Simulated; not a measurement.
# Ru4Se8, a composed functional: a self-consistent calculation at fixed positions

Program: an electronic-structure code (development build), plane waves with its own PAW datasets. The cell is strained, with displaced atoms. It was generated, and needn't be a real material.

## Input

Lengths are in Å, energies in eV and positions fractional. Keys for the starting density, mixing and convergence are left out.

```yaml
crystal:
  lattice:
    - [5.893428, -0.117799, 0.138448]
    - [-0.117799, 6.205148, -0.119518]
    - [0.138448, -0.119518, 6.183724]
  atoms:
    - { symbol: Ru, position: [0.004, 0.00024, 0.99394] }
    - { symbol: Ru, position: [0.502396, 0.992582, 0.499071] }
    - { symbol: Ru, position: [0.499486, 0.495993, 0.001879] }
    - { symbol: Ru, position: [0.003348, 0.50562, 0.498265] }
    - { symbol: Se, position: [0.378898, 0.38036, 0.381727] }
    - { symbol: Se, position: [0.118334, 0.619516, 0.884329] }
    - { symbol: Se, position: [0.884407, 0.117681, 0.622541] }
    - { symbol: Se, position: [0.615113, 0.888613, 0.119744] }
    - { symbol: Se, position: [0.619465, 0.610697, 0.616916] }
    - { symbol: Se, position: [0.882259, 0.376591, 0.118407] }
    - { symbol: Se, position: [0.118223, 0.88022, 0.380503] }
    - { symbol: Se, position: [0.37788, 0.121138, 0.883446] }
kpoints:
  mp_grid: { grid: [3, 3, 3], shift: [0.5, 0.0, 0.0] }
magnetization:
  spin_polarized: false
scf:
  occupations: { method: fermi_dirac, width: 0.0856 }
  lower_state_search: "off"
hamiltonian:
  pseudopotentials: { kind: paw }
  xc:
    exchange: { pbe: { weight: 1.0, kappa: 1.208, mu: 0.2095 } }
    correlation: pbe
basis:
  ecutwfc: 420
```

## Result

- Free energy: -67249.3191 eV per cell, -5604.1099 eV per atom (its zero depends on the PAW datasets)
- Energy extrapolated to zero smearing: -67249.3164 eV per cell
- Valence electrons: 192
- k-points at the start of the run: 14
- Spin: not polarised

Electrons near each atom are the smooth valence density's integral over a sphere (radii in Å: Ru 1.40, Se 1.40). The spheres may overlap, only waves up to 11 Å⁻¹ are summed, and the values aren't ionic charges.

| Atom | Electrons |
|---|---|
| Ru 1 | 15.27 |
| Ru 2 | 15.18 |
| Ru 3 | 15.19 |
| Ru 4 | 15.26 |
| Se 5 | 15.11 |
| Se 6 | 15.08 |
| Se 7 | 15.08 |
| Se 8 | 15.14 |
| Se 9 | 15.11 |
| Se 10 | 15.08 |
| Se 11 | 15.11 |
| Se 12 | 15.18 |

Long-wave Fourier components of the smooth valence density, as its integral over the cell times exp(-iG·r), in electrons:

| h k l | d, Å | Re | Im |
|---|---|---|---|
| 0 1 0 | 6.198 | 0.22 | -0.58 |
| 0 0 1 | 6.176 | 0.42 | -0.15 |
| 1 0 0 | 5.886 | 0.45 | -1.25 |
| 0 1 -1 | 4.459 | 0.66 | -1.96 |
| 1 0 1 | 4.359 | -0.17 | 0.47 |
| 1 -1 0 | 4.351 | -0.11 | -0.36 |
| 0 1 1 | 4.296 | 1.15 | -1.72 |
| 1 1 0 | 4.190 | 0.63 | 0.56 |
| 1 0 -1 | 4.168 | 0.41 | -1.61 |
| 1 -1 1 | 3.660 | 6.67 | 1.22 |
| 1 1 1 | 3.478 | 6.84 | 1.24 |
| 1 -1 -1 | 3.462 | 4.94 | -2.07 |
| 1 1 -1 | 3.457 | 5.83 | -1.12 |
| 0 2 0 | 3.099 | 47.6 | 0.75 |

This state isn't known to be the ground state.
